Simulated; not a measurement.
# SnLi2Au, r2SCAN: a self-consistent calculation at fixed positions

Program: an electronic-structure code (development build), plane waves with its own PAW datasets. The cell is strained, with displaced atoms. It was generated, and needn't be a real material.

## Input

Lengths are in Å, energies in eV and positions fractional. Keys for the starting density, mixing and convergence are left out.

```yaml
crystal:
  lattice:
    - [0.109663, 3.269921, 3.295102]
    - [3.355088, 0.041208, 3.363557]
    - [3.347298, 3.330586, 0.048998]
  atoms:
    - { symbol: Sn, position: [0.010433, 0.010419, 0.982735] }
    - { symbol: Li, position: [0.519792, 0.500212, 0.494607] }
    - { symbol: Li, position: [0.259879, 0.23792, 0.245076] }
    - { symbol: Au, position: [0.761421, 0.742801, 0.746756] }
kpoints:
  mp_grid: { grid: [5, 5, 5], shift: [0.5, 0.0, 0.0] }
magnetization:
  spin_polarized: false
scf:
  occupations: { method: fermi_dirac }
  lower_state_search: "off"
hamiltonian:
  pseudopotentials: { kind: paw }
  xc: r2scan
basis:
  ecutwfc: 500
```

## Result

- Free energy: -19614.5463 eV per cell, -4903.6366 eV per atom (its zero depends on the PAW datasets)
- Energy extrapolated to zero smearing: -19614.5304 eV per cell
- Valence electrons: 39
- k-points at the start of the run: 63
- Spin: not polarised

Electrons near each atom are the smooth valence density's integral over a sphere (radii in Å: Sn 1.40, Li 1.40, Au 1.40). The spheres may overlap, only waves up to 11 Å⁻¹ are summed, and the values aren't ionic charges.

| Atom | Electrons |
|---|---|
| Sn 1 | 12.29 |
| Li 2 | 2.65 |
| Li 3 | 2.66 |
| Au 4 | 17.89 |

Long-wave Fourier components of the smooth valence density, as the integral over the cell of the density times exp(-iG·r), in electrons:

| h k l | d, Å | Re | Im |
|---|---|---|---|
| 1 1 1 | 3.879 | 7.57 | -12.1 |
| 0 1 0 | 3.815 | 7.16 | 11.3 |
| 0 0 1 | 3.804 | 7.36 | 12.9 |
| 1 0 0 | 3.711 | 8.36 | 11.3 |
| 1 1 0 | 3.303 | -3.94 | -1.08 |
| 0 1 1 | 3.294 | -3.82 | -0.61 |
| 1 0 1 | 3.278 | -3.83 | 0.93 |
| 1 2 1 | 2.375 | 18.6 | -0.16 |
| 1 1 2 | 2.361 | 18.5 | 0.70 |
| 0 1 -1 | 2.335 | 18.2 | -0.85 |
| 2 1 1 | 2.319 | 18.1 | -1.59 |
| 1 0 -1 | 2.292 | 17.8 | -2.25 |
| 1 -1 0 | 2.288 | 17.8 | -1.41 |
| 1 2 2 | 2.022 | 3.59 | 5.82 |

This state isn't known to be the ground state.
